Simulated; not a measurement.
# GeBaCoH, a composed functional: a self-consistent calculation at fixed positions

Program: an electronic-structure code (development build), plane waves with its own PAW datasets. The cell is a known structure type with other elements put in, at an estimated volume. It was generated, and needn't be a real material.

## Input

Lengths are in Å, energies in eV and positions fractional. Keys for the starting density, mixing and convergence are left out.

```yaml
crystal:
  lattice:
    - [2.12617708, 3.68264677, 0.0]
    - [-2.12617708, 3.68264677, 0.0]
    - [0.0, 0.0, 5.0912694]
  atoms:
    - { symbol: Ge, position: [0.3333, 0.3334, 0.4437] }
    - { symbol: Ba, position: [0.0, 0.0, 0.0] }
    - { symbol: Co, position: [0.6667, 0.6666, 0.5432] }
    - { symbol: H, position: [0.6667, 0.6666, 0.873] }
kpoints:
  mp_grid: { grid: [5, 5, 4], shift: [0.0, 0.0, 0.0] }
magnetization:
  spin_polarized: false
scf:
  occupations: { method: fermi_dirac, width: 0.108 }
  lower_state_search: "off"
hamiltonian:
  pseudopotentials: { kind: paw }
  xc:
    exchange: { pbe: { weight: 1.0, kappa: 0.98, mu: 0.1209 } }
    correlation: pbe
basis:
  ecutwfc: 420
```

## Result

- Free energy: -15201.1488 eV per cell, -3800.2872 eV per atom (its zero depends on the PAW datasets)
- Energy extrapolated to zero smearing: -15201.1013 eV per cell
- Valence electrons: 42
- k-points at the start of the run: 33
- Spin: not polarised

Electrons near each atom are the smooth valence density's integral over a sphere (radii in Å: Ge 1.40, Ba 1.40, Co 1.39, H 0.66). The spheres may overlap, only waves up to 11 Å⁻¹ are summed, and the values aren't ionic charges.

| Atom | Electrons |
|---|---|
| Ge 1 | 12.90 |
| Ba 2 | 7.42 |
| Co 3 | 16.57 |
| H 4 | 0.66 |

Long-wave Fourier components of the smooth valence density, as its integral over the cell times exp(-iG·r), in electrons:

| h k l | d, Å | Re | Im |
|---|---|---|---|
| 0 0 1 | 5.091 | -18.8 | 0.52 |
| 1 0 0 | 3.683 | -7.91 | 3.40 |
| 1 1 0 | 3.683 | -7.91 | -3.40 |
| 0 1 0 | 3.683 | -7.92 | 3.40 |
| 1 0 1 | 2.984 | 7.43 | -2.45 |
| 1 0 -1 | 2.984 | 19.9 | -1.93 |
| 1 1 1 | 2.984 | 19.9 | 1.93 |
| 1 1 -1 | 2.984 | 7.43 | 2.45 |
| 0 1 1 | 2.984 | 7.44 | -2.45 |
| 0 1 -1 | 2.984 | 19.9 | -1.92 |
| 0 0 2 | 2.546 | 18.6 | 0.39 |
| 2 1 0 | 2.126 | 19.4 | 0.00 |
| 1 -1 0 | 2.126 | 19.4 | 0.00 |
| 1 2 0 | 2.126 | 19.4 | 0.00 |

This state isn't known to be the ground state.
